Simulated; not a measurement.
# Tb2Al4Si4, PBE: a self-consistent calculation at fixed positions

Program: an electronic-structure code (development build), plane waves with its own PAW datasets. The cell is strained, with displaced atoms. It was generated, and needn't be a real material.

## Input

Lengths are in Å, energies in eV and positions fractional. Keys for the starting density, mixing and convergence are left out.

```yaml
crystal:
  lattice:
    - [6.263437, 3.609854, -0.009261]
    - [-2.068522, 3.576442, -0.019537]
    - [0.0081, -0.030888, 6.456188]
  atoms:
    - { symbol: Tb, position: [0.99458, 0.006754, 0.01701] }
    - { symbol: Tb, position: [0.496728, 0.499025, 0.994983] }
    - { symbol: Al, position: [0.184789, 0.529157, 0.645509] }
    - { symbol: Al, position: [0.663406, 0.001663, 0.653796] }
    - { symbol: Al, position: [0.351126, 0.017331, 0.36408] }
    - { symbol: Al, position: [0.828261, 0.479911, 0.361393] }
    - { symbol: Si, position: [0.164575, 0.508505, 0.247296] }
    - { symbol: Si, position: [0.666334, 0.01629, 0.272456] }
    - { symbol: Si, position: [0.343711, 0.032841, 0.75396] }
    - { symbol: Si, position: [0.834198, 0.494051, 0.734283] }
kpoints:
  mp_grid: { grid: [3, 4, 3], shift: [0.5, 0.0, 0.5] }
magnetization:
  spin_polarized: false
scf:
  occupations: { method: fermi_dirac }
  lower_state_search: "off"
hamiltonian:
  pseudopotentials: { kind: paw }
  xc: pbe
basis:
  ecutwfc: 420
```

## Result

- Free energy: -24573.9915 eV per cell, -2457.3991 eV per atom (its zero depends on the PAW datasets)
- Energy extrapolated to zero smearing: -24573.1453 eV per cell
- Valence electrons: 66
- k-points at the start of the run: 19
- Spin: not polarised

Electrons near each atom are the smooth valence density's integral over a sphere (radii in Å: Tb 1.40, Al 1.40, Si 1.40). The spheres may overlap, only waves up to 11 Å⁻¹ are summed, and the values aren't ionic charges.

| Atom | Electrons |
|---|---|
| Tb 1 | 16.95 |
| Tb 2 | 16.99 |
| Al 3 | 2.18 |
| Al 4 | 2.35 |
| Al 5 | 2.24 |
| Al 6 | 2.33 |
| Si 7 | 3.51 |
| Si 8 | 3.68 |
| Si 9 | 3.65 |
| Si 10 | 3.56 |

Long-wave Fourier components of the smooth valence density, as its integral over the cell times exp(-iG·r), in electrons:

| h k l | d, Å | Re | Im |
|---|---|---|---|
| 1 0 0 | 7.229 | -0.70 | 0.41 |
| 0 0 1 | 6.456 | 27.5 | -1.04 |
| 1 0 -1 | 4.822 | 0.04 | 1.95 |
| 1 0 1 | 4.809 | 0.29 | -2.72 |
| 0 1 0 | 4.131 | -0.03 | -1.44 |
| 2 0 0 | 3.615 | 21.3 | 1.71 |
| 1 -1 0 | 3.589 | 20.7 | 0.95 |
| 1 1 0 | 3.585 | 21.2 | 0.78 |
| 0 1 -1 | 3.495 | -0.13 | 1.21 |
| 0 1 1 | 3.465 | -0.17 | -2.31 |
| 0 0 2 | 3.228 | 18.3 | -1.66 |
| 2 0 -1 | 3.157 | 27.8 | 2.21 |
| 2 0 1 | 3.150 | 22.0 | 0.29 |
| 1 1 -1 | 3.147 | 22.1 | 1.40 |

This state isn't known to be the ground state.
